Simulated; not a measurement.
# Pb2P2Rb2, a composed functional: a self-consistent calculation at fixed positions

Program: an electronic-structure code (development build), plane waves with its own PAW datasets. The cell is a known structure type with other elements put in, at an estimated volume. It was generated, and needn't be a real material.

## Input

Lengths are in Å, energies in eV and positions fractional. Keys for the starting density, mixing and convergence are left out.

```yaml
crystal:
  lattice:
    - [4.563995, 0.0, 0.0]
    - [0.0, 4.563995, 0.0]
    - [0.0, 0.0, 8.510685]
  atoms:
    - { symbol: Pb, position: [0.0, 0.0, 0.0] }
    - { symbol: Pb, position: [0.5, 0.5, 0.0] }
    - { symbol: P, position: [0.0, 0.5, 0.1764] }
    - { symbol: P, position: [0.5, 0.0, 0.8236] }
    - { symbol: Rb, position: [0.0, 0.5, 0.6414] }
    - { symbol: Rb, position: [0.5, 0.0, 0.3586] }
kpoints:
  mp_grid: { grid: [4, 4, 2], shift: [0.0, 0.0, 0.0] }
magnetization:
  spin_polarized: false
scf:
  occupations: { method: fermi_dirac }
  lower_state_search: "off"
hamiltonian:
  pseudopotentials: { kind: paw }
  xc: { exchange: { pbe: 0.88, slater: 0.12 }, correlation: lda }
basis:
  ecutwfc: 420
```

## Result

- Free energy: -32026.5013 eV per cell, -5337.7502 eV per atom (its zero depends on the PAW datasets)
- Energy extrapolated to zero smearing: -32026.4559 eV per cell
- Valence electrons: 56
- k-points at the start of the run: 12
- Spin: not polarised

Electrons near each atom are the smooth valence density's integral over a sphere (radii in Å: Pb 1.40, P 1.39, Rb 1.40). The spheres may overlap, only waves up to 11 Å⁻¹ are summed, and the values aren't ionic charges.

| Atom | Electrons |
|---|---|
| Pb 1 | 12.23 |
| Pb 2 | 12.23 |
| P 3 | 4.53 |
| P 4 | 4.53 |
| Rb 5 | 7.48 |
| Rb 6 | 7.48 |

Long-wave Fourier components of the smooth valence density, as its integral over the cell times exp(-iG·r), in electrons:

| h k l | d, Å | Re | Im |
|---|---|---|---|
| 0 0 1 | 8.511 | 19.6 | 0.00 |
| 0 0 2 | 4.255 | 13.4 | 0.00 |
| 0 1 1 | 4.022 | 0.00 | -3.22 |
| 0 1 -1 | 4.022 | 0.00 | 3.22 |
| 1 0 1 | 4.022 | 0.00 | 3.22 |
| 1 0 -1 | 4.022 | 0.00 | -3.22 |
| 1 1 0 | 3.227 | 2.75 | 0.00 |
| 1 -1 0 | 3.227 | 2.75 | 0.00 |
| 0 1 2 | 3.112 | 0.00 | 11.7 |
| 0 1 -2 | 3.112 | 0.00 | -11.7 |
| 1 0 2 | 3.112 | 0.00 | -11.7 |
| 1 0 -2 | 3.112 | 0.00 | 11.7 |
| 1 1 1 | 3.018 | 18.9 | 0.00 |
| 1 1 -1 | 3.018 | 18.9 | 0.00 |

This state isn't known to be the ground state.
